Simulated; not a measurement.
# PrO2, PBE: a self-consistent calculation at fixed positions

Program: an electronic-structure code (development build), plane waves with its own PAW datasets. The cell is a known structure type with other elements put in, then strained and with its atoms displaced. It was generated, and needn't be a real material.

## Input

Lengths are in Å, energies in eV and positions fractional. Keys for the starting density, mixing and convergence are left out.

```yaml
crystal:
  lattice:
    - [0.007261, 2.711726, 2.727074]
    - [2.696145, 0.019519, 2.714816]
    - [2.719459, 2.722782, -0.003795]
  atoms:
    - { symbol: Pr, position: [0.979406, 0.97206, 0.044914] }
    - { symbol: O, position: [0.21052, 0.27847, 0.222648] }
    - { symbol: O, position: [0.788659, 0.743627, 0.747315] }
kpoints:
  mp_grid: { grid: [6, 6, 6], shift: [0.0, 0.5, 0.0] }
magnetization:
  spin_polarized: false
scf:
  occupations: { method: fermi_dirac }
  lower_state_search: "off"
hamiltonian:
  pseudopotentials: { kind: paw }
  xc: pbe
basis:
  ecutwfc: 420
```

## Result

- Free energy: -8073.6595 eV per cell, -2691.2198 eV per atom (its zero depends on the PAW datasets)
- Energy extrapolated to zero smearing: -8073.5205 eV per cell
- Valence electrons: 25
- k-points at the start of the run: 108
- Spin: not polarised

Electrons near each atom are the smooth valence density's integral over a sphere (radii in Å: Pr 1.40, O 0.95). The spheres may overlap, only waves up to 11 Å⁻¹ are summed, and the values aren't ionic charges.

| Atom | Electrons |
|---|---|
| Pr 1 | 10.62 |
| O 2 | 5.69 |
| O 3 | 5.68 |

Long-wave Fourier components of the smooth valence density, as its integral over the cell times exp(-iG·r), in electrons:

| h k l | d, Å | Re | Im |
|---|---|---|---|
| 0 0 1 | 3.146 | 6.44 | -1.58 |
| 1 1 1 | 3.140 | 3.98 | 0.08 |
| 1 0 0 | 3.128 | 8.13 | 0.77 |
| 0 1 0 | 3.110 | 4.77 | 1.09 |
| 1 1 0 | 2.723 | -3.80 | 2.02 |
| 1 0 1 | 2.707 | -3.28 | -1.51 |
| 0 1 1 | 2.704 | -3.70 | -0.72 |
| 1 0 -1 | 1.924 | 7.47 | 0.30 |
| 1 1 2 | 1.924 | 7.41 | 0.15 |
| 2 1 1 | 1.923 | 7.13 | 0.46 |
| 0 1 -1 | 1.917 | 7.31 | -0.03 |
| 1 2 1 | 1.913 | 7.59 | 0.15 |
| 1 -1 0 | 1.903 | 7.20 | 0.29 |
| 1 1 -1 | 1.643 | 1.06 | 0.47 |

This state isn't known to be the ground state.
